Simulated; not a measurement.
# Yb2Ni4Ge4, PBE: a self-consistent calculation at fixed positions

Program: an electronic-structure code (development build), plane waves with its own PAW datasets. The cell matches entry 1539038 of the Crystallography Open Database, at 1.033 times its volume per atom.

## Input

Lengths are in Å, energies in eV and positions fractional. Keys for the starting density, mixing and convergence are left out.

```yaml
crystal:
  lattice:
    - [-2.0224185, 2.0224185, 4.91981986]
    - [4.044837, -4.044837, 9.83963972]
    - [2.0224185, 2.0224185, -4.91981986]
  atoms:
    - { symbol: Yb, position: [0.0, 0.0, 0.0] }
    - { symbol: Yb, position: [0.0, 0.5, 0.0] }
    - { symbol: Ni, position: [0.75, 0.125, 0.5] }
    - { symbol: Ni, position: [0.75, 0.625, 0.5] }
    - { symbol: Ni, position: [0.25, 0.375, 0.5] }
    - { symbol: Ni, position: [0.25, 0.875, 0.5] }
    - { symbol: Ge, position: [0.375, 0.1875, 0.0] }
    - { symbol: Ge, position: [0.375, 0.6875, 0.0] }
    - { symbol: Ge, position: [0.625, 0.3125, 0.0] }
    - { symbol: Ge, position: [0.625, 0.8125, 0.0] }
kpoints:
  mp_grid: { grid: [5, 3, 6], shift: [0.5, 0.0, 0.5] }
magnetization:
  spin_polarized: true
scf:
  occupations: { method: fermi_dirac }
hamiltonian:
  pseudopotentials: { kind: paw }
  xc: pbe
basis:
  ecutwfc: 420
```

## Result

- Free energy: -68134.8586 eV per cell, -6813.4859 eV per atom (its zero depends on the PAW datasets)
- Energy extrapolated to zero smearing: -68134.6588 eV per cell
- Valence electrons: 176
- k-points at the start of the run: 45
- Spin: collinear, with every site's spin moment under 0.01 μB

Electrons near each atom are the smooth valence density's integral over a sphere (radii in Å: Yb 1.40, Ni 1.38, Ge 1.40). The spheres may overlap, only waves up to 11 Å⁻¹ are summed, and the values aren't ionic charges.

| Atom | Electrons |
|---|---|
| Yb 1 | 22.08 |
| Yb 2 | 22.08 |
| Ni 3 | 17.71 |
| Ni 4 | 17.71 |
| Ni 5 | 17.71 |
| Ni 6 | 17.71 |
| Ge 7 | 13.25 |
| Ge 8 | 13.25 |
| Ge 9 | 13.25 |
| Ge 10 | 13.25 |

Long-wave Fourier components of the smooth valence density, as its integral over the cell times exp(-iG·r), in electrons:

| h k l | d, Å | Re | Im |
|---|---|---|---|
| 1 2 -1 | 4.920 | -23.7 | 0.00 |
| 0 2 0 | 3.741 | 6.18 | 0.00 |
| 0 2 -1 | 3.741 | 6.18 | 0.00 |
| 1 0 0 | 3.741 | 6.18 | 0.00 |
| 1 0 -1 | 3.741 | 6.18 | 0.00 |
| 0 0 1 | 2.860 | 16.2 | 0.00 |
| 1 -2 0 | 2.860 | 16.2 | 0.00 |
| 1 4 -2 | 2.548 | 54.1 | 0.00 |
| 1 4 -1 | 2.548 | 54.1 | 0.00 |
| 2 2 -2 | 2.548 | 54.1 | 0.00 |
| 2 2 -1 | 2.548 | 54.1 | 0.00 |
| 0 4 -1 | 2.473 | 77.7 | 0.00 |
| 1 2 0 | 2.473 | 77.7 | 0.00 |
| 1 2 -2 | 2.473 | 77.7 | 0.00 |

This state isn't known to be the ground state.
